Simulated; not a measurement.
# CdI2, a composed functional: a self-consistent calculation at fixed positions

Program: an electronic-structure code (development build), plane waves with its own PAW datasets. The cell matches entry 1539851 of the Crystallography Open Database, at 0.984 times its volume per atom.

## Input

Lengths are in Å, energies in eV and positions fractional. Keys for the starting density, mixing and convergence are left out.

```yaml
crystal:
  lattice:
    - [2.110878, 3.656145, 0.0]
    - [-2.110878, 3.656145, 0.0]
    - [0.0, 0.0, 6.823049]
  atoms:
    - { symbol: Cd, position: [0.0, 0.0, 0.0] }
    - { symbol: I, position: [0.3333, 0.3334, 0.2492] }
    - { symbol: I, position: [0.6667, 0.6666, 0.7508] }
kpoints:
  mp_grid: { grid: [5, 5, 3], shift: [0.0, 0.0, 0.0] }
magnetization:
  spin_polarized: false
scf:
  occupations: { method: tetrahedron }
  lower_state_search: "off"
hamiltonian:
  pseudopotentials: { kind: paw }
  xc: { exchange: slater, correlation: lda }
basis:
  ecutwfc: 420
```

## Result

- Free energy: -22831.1941 eV per cell, -7610.3980 eV per atom (its zero depends on the PAW datasets)
- Valence electrons: 54
- k-points at the start of the run: 24
- Spin: not polarised

Electrons near each atom are the smooth valence density's integral over a sphere (radii in Å: Cd 1.40, I 1.40). The spheres may overlap, only waves up to 11 Å⁻¹ are summed, and the values aren't ionic charges.

| Atom | Electrons |
|---|---|
| Cd 1 | 18.63 |
| I 2 | 15.08 |
| I 3 | 15.08 |

Long-wave Fourier components of the smooth valence density, as its integral over the cell times exp(-iG·r), in electrons:

| h k l | d, Å | Re | Im |
|---|---|---|---|
| 0 0 1 | 6.823 | 18.4 | 0.00 |
| 0 1 0 | 3.656 | 3.26 | 0.00 |
| 1 1 0 | 3.656 | 3.28 | 0.00 |
| 1 0 0 | 3.656 | 3.28 | 0.00 |
| 0 0 2 | 3.412 | -7.87 | 0.00 |
| 0 1 1 | 3.223 | -4.62 | 0.00 |
| 0 1 -1 | 3.223 | 32.5 | 0.00 |
| 1 1 1 | 3.223 | 32.5 | 0.00 |
| 1 1 -1 | 3.223 | -4.63 | 0.00 |
| 1 0 1 | 3.223 | -4.63 | 0.00 |
| 1 0 -1 | 3.223 | 32.5 | 0.00 |
| 0 1 2 | 2.494 | 19.9 | 0.00 |
| 0 1 -2 | 2.494 | 20.3 | 0.00 |
| 1 1 2 | 2.494 | 20.3 | 0.00 |

This state isn't known to be the ground state.
